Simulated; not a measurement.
# PbSCa3, a composed functional: a self-consistent calculation at fixed positions

Program: an electronic-structure code (development build), plane waves with its own PAW datasets. The cell is a known structure type with other elements put in, then strained and with its atoms displaced. It was generated, and needn't be a real material.

## Input

Lengths are in Å, energies in eV and positions fractional. Keys for the starting density, mixing and convergence are left out.

```yaml
crystal:
  lattice:
    - [5.239273, -0.017151, -0.04075]
    - [-0.017151, 5.168077, -0.044333]
    - [-0.04075, -0.044333, 5.325196]
  atoms:
    - { symbol: Pb, position: [0.487795, 0.493298, 0.491782] }
    - { symbol: S, position: [0.026725, 0.013012, 0.007757] }
    - { symbol: Ca, position: [0.980503, 0.494999, 0.490478] }
    - { symbol: Ca, position: [0.505507, 0.014383, 0.517572] }
    - { symbol: Ca, position: [0.494133, 0.481185, 0.991088] }
kpoints:
  mp_grid: { grid: [2, 2, 2], shift: [0, 0, 0] }
magnetization:
  spin_polarized: false
scf:
  occupations: { method: fermi_dirac }
hamiltonian:
  pseudopotentials: { kind: paw }
  xc:
    exchange: pbe
    correlation: pbe
    exx: [{ coeff: 0.378, omega: 0.6 }, { coeff: 0.103 }]
basis:
  ecutwfc: 420
```

## Result

The hybrid ran on the mesh above. Its free energy and density were then corrected to a 4×4×4 mesh, by adding the change that a PBE run showed between the two meshes.

- Free energy: -18266.5996 eV per cell, -3653.3199 eV per atom (its zero depends on the PAW datasets)
- Valence electrons: 50
- k-points at the start of the run: 8
- Spin: not polarised

Electrons near each atom are the smooth valence density's integral over a sphere (radii in Å: Pb 1.40, S 1.32, Ca 1.40). The spheres may overlap, only waves up to 11 Å⁻¹ are summed, and the values aren't ionic charges.

| Atom | Electrons |
|---|---|
| Pb 1 | 12.87 |
| S 2 | 5.09 |
| Ca 3 | 8.61 |
| Ca 4 | 8.66 |
| Ca 5 | 8.57 |

Long-wave Fourier components of the smooth valence density, as its integral over the cell times exp(-iG·r), in electrons:

| h k l | d, Å | Re | Im |
|---|---|---|---|
| 0 0 1 | 5.324 | -14.6 | 0.01 |
| 1 0 0 | 5.239 | -14.6 | -0.74 |
| 0 1 0 | 5.167 | -14.5 | -2.74 |
| 1 0 -1 | 3.764 | 6.63 | -0.01 |
| 0 1 -1 | 3.740 | 6.63 | -0.91 |
| 1 0 1 | 3.705 | 6.45 | -2.33 |
| 1 -1 0 | 3.691 | 6.50 | -1.49 |
| 0 1 1 | 3.677 | 6.62 | 1.15 |
| 1 1 0 | 3.667 | 6.32 | 1.00 |
| 1 1 -1 | 3.053 | 12.0 | -0.05 |
| 1 -1 1 | 3.035 | 12.0 | -0.58 |
| 1 -1 -1 | 3.032 | 11.9 | 0.38 |
| 1 1 1 | 2.988 | 11.5 | -0.98 |
| 0 0 2 | 2.662 | 23.2 | 0.50 |

This state isn't known to be the ground state.
